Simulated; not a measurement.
# TiRb2F6, PBE: a self-consistent calculation at fixed positions

Program: an electronic-structure code (development build), plane waves with its own PAW datasets. The cell is a known structure type with other elements put in, at an estimated volume. It was generated, and needn't be a real material.

## Input

Lengths are in Å, energies in eV and positions fractional. Keys for the starting density, mixing and convergence are left out.

```yaml
crystal:
  lattice:
    - [6.328336, 0.0, 0.0]
    - [-3.164168, 5.480504, 0.0]
    - [0.0, 0.0, 5.096893]
  atoms:
    - { symbol: Ti, position: [0.0, 0.0, 0.0] }
    - { symbol: Rb, position: [0.6667, 0.3333, 0.3072] }
    - { symbol: Rb, position: [0.3333, 0.6667, 0.6928] }
    - { symbol: F, position: [0.144, 0.856, 0.2083] }
    - { symbol: F, position: [0.144, 0.288, 0.2083] }
    - { symbol: F, position: [0.712, 0.856, 0.2083] }
    - { symbol: F, position: [0.856, 0.144, 0.7917] }
    - { symbol: F, position: [0.288, 0.144, 0.7917] }
    - { symbol: F, position: [0.856, 0.712, 0.7917] }
kpoints:
  mp_grid: { grid: [4, 4, 4], shift: [0.0, 0.0, 0.0] }
magnetization:
  spin_polarized: false
scf:
  occupations: { method: methfessel_paxton, width: 0.1378 }
  lower_state_search: "off"
hamiltonian:
  pseudopotentials: { kind: paw }
  xc: pbe
basis:
  ecutwfc: 420
```

## Result

- Free energy: -13897.1569 eV per cell, -1544.1285 eV per atom (its zero depends on the PAW datasets)
- Energy extrapolated to zero smearing: -13897.1569 eV per cell
- Valence electrons: 72
- k-points at the start of the run: 24
- Spin: not polarised

Electrons near each atom are the smooth valence density's integral over a sphere (radii in Å: Ti 1.40, Rb 1.40, F 0.96). The spheres may overlap, only waves up to 11 Å⁻¹ are summed, and the values aren't ionic charges.

| Atom | Electrons |
|---|---|
| Ti 1 | 12.10 |
| Rb 2 | 7.43 |
| Rb 3 | 7.43 |
| F 4 | 6.70 |
| F 5 | 6.70 |
| F 6 | 6.70 |
| F 7 | 6.70 |
| F 8 | 6.70 |
| F 9 | 6.70 |

Long-wave Fourier components of the smooth valence density, as its integral over the cell times exp(-iG·r), in electrons:

| h k l | d, Å | Re | Im |
|---|---|---|---|
| 1 0 0 | 5.481 | 16.2 | 0.00 |
| 0 1 0 | 5.481 | 16.2 | 0.00 |
| 1 -1 0 | 5.481 | 16.2 | 0.00 |
| 0 0 1 | 5.097 | 15.0 | 0.00 |
| 1 0 1 | 3.732 | 14.6 | 0.00 |
| 1 0 -1 | 3.732 | 11.6 | 0.00 |
| 0 1 1 | 3.732 | 11.6 | 0.00 |
| 0 1 -1 | 3.732 | 14.6 | 0.00 |
| 1 -1 1 | 3.732 | 11.6 | 0.00 |
| 1 -1 -1 | 3.732 | 14.6 | 0.00 |
| 1 1 0 | 3.164 | 6.95 | 0.00 |
| 2 -1 0 | 3.164 | 6.95 | 0.00 |
| 1 -2 0 | 3.164 | 6.95 | 0.00 |
| 2 0 0 | 2.740 | -11.4 | 0.00 |

This state isn't known to be the ground state.
